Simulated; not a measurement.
# Li4Ge2Ba2, a composed functional: a self-consistent calculation at fixed positions

Program: an electronic-structure code (development build), plane waves with its own PAW datasets. The cell is a known structure type with other elements put in, at an estimated volume. It was generated, and needn't be a real material.

## Input

Lengths are in Å, energies in eV and positions fractional. Keys for the starting density, mixing and convergence are left out.

```yaml
crystal:
  lattice:
    - [4.776961, 0.0, 0.0]
    - [0.0, 6.802634, 0.0]
    - [0.0, 0.0, 6.298735]
  atoms:
    - { symbol: Li, position: [0.0, 0.25, 0.598] }
    - { symbol: Li, position: [0.0, 0.75, 0.598] }
    - { symbol: Li, position: [0.5, 0.25, 0.402] }
    - { symbol: Li, position: [0.5, 0.75, 0.402] }
    - { symbol: Ge, position: [0.0, 0.5, 0.302] }
    - { symbol: Ge, position: [0.5, 0.0, 0.698] }
    - { symbol: Ba, position: [0.0, 0.0, 0.098] }
    - { symbol: Ba, position: [0.5, 0.5, 0.902] }
kpoints:
  mp_grid: { grid: [2, 2, 2], shift: [0, 0, 0] }
magnetization:
  spin_polarized: false
scf:
  occupations: { method: fermi_dirac, width: 0.014 }
hamiltonian:
  pseudopotentials: { kind: paw }
  xc:
    exchange: pbe
    correlation: pbe
    exx: { coeff: 0.248, omega: 0.107 }
basis:
  ecutwfc: 420
```

## Result

The hybrid ran on the mesh above. Its free energy and density were then corrected to a 4×3×3 mesh, by adding the change that a PBE run showed between the two meshes.

- Free energy: -21322.3466 eV per cell, -2665.2933 eV per atom (its zero depends on the PAW datasets)
- Valence electrons: 60
- k-points at the start of the run: 8
- Spin: not polarised

Electrons near each atom are the smooth valence density's integral over a sphere (radii in Å: Li 1.40, Ge 1.40, Ba 1.40). The spheres may overlap, only waves up to 11 Å⁻¹ are summed, and the values aren't ionic charges.

| Atom | Electrons |
|---|---|
| Li 1 | 2.69 |
| Li 2 | 2.69 |
| Li 3 | 2.69 |
| Li 4 | 2.69 |
| Ge 5 | 12.83 |
| Ge 6 | 12.83 |
| Ba 7 | 7.35 |
| Ba 8 | 7.35 |

Long-wave Fourier components of the smooth valence density, as its integral over the cell times exp(-iG·r), in electrons:

| h k l | d, Å | Re | Im |
|---|---|---|---|
| 0 0 1 | 6.299 | -4.55 | 0.00 |
| 0 1 1 | 4.622 | 0.00 | 15.8 |
| 0 1 -1 | 4.622 | 0.00 | -15.8 |
| 1 1 0 | 3.909 | -12.2 | 0.00 |
| 1 -1 0 | 3.909 | -12.2 | 0.00 |
| 1 0 1 | 3.806 | 0.00 | -21.8 |
| 1 0 -1 | 3.806 | 0.00 | 21.8 |
| 0 2 0 | 3.401 | 21.3 | 0.00 |
| 1 1 1 | 3.322 | 13.2 | 0.00 |
| 1 1 -1 | 3.322 | 13.2 | 0.00 |
| 1 -1 1 | 3.322 | 13.2 | 0.00 |
| 1 -1 -1 | 3.322 | 13.2 | 0.00 |
| 0 0 2 | 3.149 | -10.7 | 0.00 |
| 0 2 1 | 2.993 | 5.45 | 0.00 |

This state isn't known to be the ground state.
